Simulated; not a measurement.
# F6AgAu, PBEsol: a self-consistent calculation at fixed positions

Program: an electronic-structure code (development build), plane waves with its own PAW datasets. The cell is a known structure type with other elements put in, then strained and with its atoms displaced. It was generated, and needn't be a real material.

## Input

Lengths are in Å, energies in eV and positions fractional. Keys for the starting density, mixing and convergence are left out.

```yaml
crystal:
  lattice:
    - [5.152626, -0.031034, 0.033287]
    - [-2.603189, 4.42163, 0.038085]
    - [-2.553569, 1.544407, 4.866348]
  atoms:
    - { symbol: F, position: [0.262798, 0.110674, 0.7925] }
    - { symbol: F, position: [0.904856, 0.374363, 0.818411] }
    - { symbol: F, position: [0.619397, 0.781354, 0.740728] }
    - { symbol: F, position: [0.772298, 0.966653, 0.197659] }
    - { symbol: F, position: [0.044358, 0.600654, 0.193181] }
    - { symbol: F, position: [0.377555, 0.265371, 0.219941] }
    - { symbol: Ag, position: [0.498163, 0.512698, 0.497894] }
    - { symbol: Au, position: [0.975345, 0.997092, 0.985771] }
kpoints:
  mp_grid: { grid: [4, 4, 4], shift: [0.0, 0.5, 0.5] }
magnetization:
  spin_polarized: false
scf:
  occupations: { method: fermi_dirac, width: 0.0419 }
  lower_state_search: "off"
hamiltonian:
  pseudopotentials: { kind: paw }
  xc: pbesol
basis:
  ecutwfc: 420
```

## Result

- Free energy: -25322.6031 eV per cell, -3165.3254 eV per atom (its zero depends on the PAW datasets)
- Energy extrapolated to zero smearing: -25322.6030 eV per cell
- Valence electrons: 80
- k-points at the start of the run: 32
- Spin: not polarised

Electrons near each atom are the smooth valence density's integral over a sphere (radii in Å: F 0.96, Ag 1.40, Au 1.40). The spheres may overlap, only waves up to 11 Å⁻¹ are summed, and the values aren't ionic charges.

| Atom | Electrons |
|---|---|
| F 1 | 6.70 |
| F 2 | 6.71 |
| F 3 | 6.71 |
| F 4 | 6.73 |
| F 5 | 6.66 |
| F 6 | 6.63 |
| Ag 7 | 17.95 |
| Au 8 | 18.77 |

Long-wave Fourier components of the smooth valence density, as the integral over the cell of the density times exp(-iG·r), in electrons:

| h k l | d, Å | Re | Im |
|---|---|---|---|
| 0 0 1 | 4.863 | 8.71 | 1.13 |
| 1 -1 -1 | 4.277 | -1.16 | -1.25 |
| 1 0 0 | 4.262 | 1.42 | 3.63 |
| 0 1 0 | 4.188 | 1.20 | -2.07 |
| 0 1 1 | 3.813 | 27.5 | -0.79 |
| 1 -1 0 | 3.810 | 29.3 | 4.11 |
| 1 0 -1 | 3.743 | 32.6 | 3.26 |
| 1 0 1 | 2.848 | 24.6 | 1.04 |
| 1 -1 -2 | 2.828 | 16.9 | 1.57 |
| 0 1 -1 | 2.776 | 21.6 | -5.27 |
| 2 -1 -1 | 2.576 | 7.02 | 1.57 |
| 1 -2 -1 | 2.565 | 6.91 | -0.24 |
| 1 1 0 | 2.538 | 5.94 | 2.33 |
| 0 1 2 | 2.461 | 1.54 | 3.14 |

This state isn't known to be the ground state.
